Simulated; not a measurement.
# AlAs, PBE: a self-consistent calculation at fixed positions

Program: an electronic-structure code (development build), plane waves with its own PAW datasets. The cell is a known structure type with other elements put in, at an estimated volume. It was generated, and needn't be a real material.

## Input

Lengths are in Å, energies in eV and positions fractional. Keys for the starting density, mixing and convergence are left out.

```yaml
crystal:
  lattice:
    - [0.0, 2.802885, 2.802885]
    - [2.802885, 0.0, 2.802885]
    - [2.802885, 2.802885, 0.0]
  atoms:
    - { symbol: Al, position: [0.0, 0.0, 0.0] }
    - { symbol: As, position: [0.25, 0.25, 0.25] }
kpoints:
  mp_grid: { grid: [6, 6, 6], shift: [0.0, 0.0, 0.0] }
magnetization:
  spin_polarized: false
scf:
  occupations: { method: tetrahedron }
  lower_state_search: "off"
hamiltonian:
  pseudopotentials: { kind: paw }
  xc: pbe
basis:
  ecutwfc: 420
```

## Result

- Free energy: -5394.5602 eV per cell, -2697.2801 eV per atom (its zero depends on the PAW datasets)
- Valence electrons: 18
- k-points at the start of the run: 16
- Spin: not polarised

Electrons near each atom are the smooth valence density's integral over a sphere (radii in Å: Al 1.40, As 1.40). The spheres may overlap, only waves up to 11 Å⁻¹ are summed, and the values aren't ionic charges.

| Atom | Electrons |
|---|---|
| Al 1 | 2.29 |
| As 2 | 14.37 |

Long-wave Fourier components of the smooth valence density, as its integral over the cell times exp(-iG·r), in electrons:

| h k l | d, Å | Re | Im |
|---|---|---|---|
| 0 1 0 | 3.236 | 0.65 | -10.7 |
| 1 0 0 | 3.236 | 0.65 | -10.7 |
| 0 0 1 | 3.236 | 0.65 | -10.7 |
| 1 1 1 | 3.236 | 0.65 | 10.7 |
| 0 1 1 | 2.803 | -9.28 | 0.00 |
| 1 0 1 | 2.803 | -9.28 | 0.00 |
| 1 1 0 | 2.803 | -9.28 | 0.00 |
| 1 -1 0 | 1.982 | 6.94 | 0.00 |
| 0 1 -1 | 1.982 | 6.94 | 0.00 |
| 1 0 -1 | 1.982 | 6.94 | 0.00 |
| 1 2 1 | 1.982 | 6.94 | 0.00 |
| 2 1 1 | 1.982 | 6.94 | 0.00 |
| 1 1 2 | 1.982 | 6.94 | 0.00 |
| 0 2 1 | 1.690 | -0.20 | 5.83 |

This state isn't known to be the ground state.
